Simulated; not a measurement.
# NiNMn3, a composed functional: a self-consistent calculation at fixed positions

Program: an electronic-structure code (development build), plane waves with its own PAW datasets. The cell is a known structure type with other elements put in, at an estimated volume. It was generated, and needn't be a real material.

## Input

Lengths are in Å, energies in eV and positions fractional. Keys for the starting density, mixing and convergence are left out.

```yaml
crystal:
  lattice:
    - [3.83068648, 0.0, 0.0]
    - [0.0, 3.83068648, 0.0]
    - [0.0, 0.0, 3.83068648]
  atoms:
    - { symbol: Ni, position: [0.0, 0.0, 0.0], spin: 2.0 }
    - { symbol: "N", position: [0.5, 0.5, 0.5] }
    - { symbol: Mn, position: [0.0, 0.5, 0.5], spin: -4.5 }
    - { symbol: Mn, position: [0.5, 0.0, 0.5], spin: 4.5 }
    - { symbol: Mn, position: [0.5, 0.5, 0.0], spin: -4.5 }
kpoints:
  mp_grid: { grid: [5, 5, 5], shift: [0, 0, 0] }
magnetization:
  spin_polarized: true
scf:
  occupations: { method: gaussian, width: 0.0847 }
hamiltonian:
  pseudopotentials: { kind: paw }
  xc: { exchange: pbesol, correlation: pbesol, exx: { coeff: 0.179 } }
basis:
  ecutwfc: 420
```

## Result

- Free energy: -17814.0862 eV per cell, -3562.8172 eV per atom (its zero depends on the PAW datasets)
- Energy extrapolated to zero smearing: -17814.0862 eV per cell
- Valence electrons: 68
- k-points at the start of the run: 18
- Spin: collinear
- Total spin moment of the cell: about -3.6 μB

Electrons near each atom are the smooth valence density's integral over a sphere (radii in Å: Ni 1.38, N 1.02, Mn 1.40). The spheres may overlap, only waves up to 11 Å⁻¹ are summed, and the values aren't ionic charges. The spin moments are the program's own, from other spheres that don't overlap.

| Atom | Electrons | Spin moment, μB |
|---|---|---|
| Ni 1 | 17.70 | -0.26 |
| N 2 | 5.35 | 0.02 |
| Mn 3 | 15.08 | -3.07 |
| Mn 4 | 15.04 | 3.19 |
| Mn 5 | 15.08 | -3.07 |

Long-wave Fourier components of the smooth valence density, as its integral over the cell times exp(-iG·r), in electrons:

| h k l | d, Å | Re | Im |
|---|---|---|---|
| 0 0 1 | 3.831 | -0.52 | 0.00 |
| 0 1 0 | 3.831 | -0.61 | 0.00 |
| 1 0 0 | 3.831 | -0.52 | 0.00 |
| 0 1 1 | 2.709 | 6.36 | 0.00 |
| 0 1 -1 | 2.709 | 6.36 | 0.00 |
| 1 0 1 | 2.709 | 6.34 | 0.00 |
| 1 0 -1 | 2.709 | 6.34 | 0.00 |
| 1 1 0 | 2.709 | 6.36 | 0.00 |
| 1 -1 0 | 2.709 | 6.36 | 0.00 |
| 1 1 1 | 2.212 | 33.6 | 0.00 |
| 1 1 -1 | 2.212 | 33.6 | 0.00 |
| 1 -1 1 | 2.212 | 33.6 | 0.00 |
| 1 -1 -1 | 2.212 | 33.6 | 0.00 |
| 0 0 2 | 1.915 | 33.6 | 0.00 |

This state isn't known to be the ground state.
